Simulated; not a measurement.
# Eu2C2O6, r2SCAN +U: a self-consistent calculation at fixed positions

Program: an electronic-structure code (development build), plane waves with its own PAW datasets. The cell is a known structure type with other elements put in, at an estimated volume. It was generated, and needn't be a real material.

## Input

Lengths are in Å, energies in eV and positions fractional. Keys for the starting density, mixing and convergence are left out.

```yaml
crystal:
  lattice:
    - [5.19030068, 0.0, 0.0]
    - [-2.59515034, 4.4949365, 0.0]
    - [-2.59515034, 1.49831184, 5.94255011]
  atoms:
    - { symbol: Eu, position: [0.0, 0.0, 0.0] }
    - { symbol: Eu, position: [0.5, 0.5, 0.5] }
    - { symbol: C, position: [0.25, 0.75, 0.75] }
    - { symbol: C, position: [0.75, 0.25, 0.25] }
    - { symbol: O, position: [0.50642, 0.75, 0.75] }
    - { symbol: O, position: [0.25, 0.00642, 0.75] }
    - { symbol: O, position: [0.99358, 0.49358, 0.75] }
    - { symbol: O, position: [0.49358, 0.25, 0.25] }
    - { symbol: O, position: [0.75, 0.99358, 0.25] }
    - { symbol: O, position: [0.00642, 0.50642, 0.25] }
kpoints:
  mp_grid: { grid: [4, 4, 3], shift: [0.5, 0.5, 0.0] }
magnetization:
  spin_polarized: true
scf:
  occupations: { method: fermi_dirac, width: 0.0118 }
hamiltonian:
  pseudopotentials: { kind: paw }
  xc: r2scan
  hubbard:
    projectors: all-electron-ortho-atomic
    sites: [{ species: Eu, l: f, u_eff: 7.17 }]
basis:
  ecutwfc: 500
```

## Result

- Free energy: -21482.2415 eV per cell, -2148.2242 eV per atom (its zero depends on the PAW datasets)
- Energy extrapolated to zero smearing: -21482.2415 eV per cell
- Valence electrons: 78
- k-points at the start of the run: 16
- Spin: collinear
- Total spin moment of the cell: about 14.0 μB

Electrons near each atom are the smooth valence density's integral over a sphere (radii in Å: Eu 1.40, C 1.06, O 0.95). The spheres may overlap, only waves up to 11 Å⁻¹ are summed, and the values aren't ionic charges. The spin moments are the program's own, from other spheres that don't overlap.

| Atom | Electrons | Spin moment, μB |
|---|---|---|
| Eu 1 | 14.92 | 6.79 |
| Eu 2 | 14.92 | 6.79 |
| C 3 | 5.44 | 0.00 |
| C 4 | 5.44 | 0.00 |
| O 5 | 5.93 | -0.01 |
| O 6 | 5.93 | -0.01 |
| O 7 | 5.93 | -0.01 |
| O 8 | 5.93 | -0.01 |
| O 9 | 5.93 | -0.01 |
| O 10 | 5.93 | -0.01 |

Long-wave Fourier components of the smooth valence density, as the integral over the cell of the density times exp(-iG·r), in electrons:

| h k l | d, Å | Re | Im |
|---|---|---|---|
| 1 -1 0 | 4.013 | 9.54 | 0.00 |
| 0 1 1 | 4.013 | 9.54 | 0.00 |
| 1 0 -1 | 4.013 | 9.54 | 0.00 |
| 0 1 -1 | 3.165 | 33.3 | 0.00 |
| 1 0 1 | 3.165 | 33.3 | 0.00 |
| 1 -1 -2 | 3.165 | 33.3 | 0.00 |
| 0 0 2 | 2.971 | -11.3 | 0.00 |
| 2 -1 -1 | 2.595 | 11.7 | 0.00 |
| 1 1 0 | 2.595 | 11.7 | 0.00 |
| 1 -2 -1 | 2.595 | 11.7 | 0.00 |
| 1 1 1 | 2.378 | 15.6 | 0.00 |
| 1 1 -1 | 2.378 | -15.6 | 0.00 |
| 1 -2 0 | 2.378 | 15.6 | 0.00 |
| 1 -2 -2 | 2.378 | -15.6 | 0.00 |

This state isn't known to be the ground state.
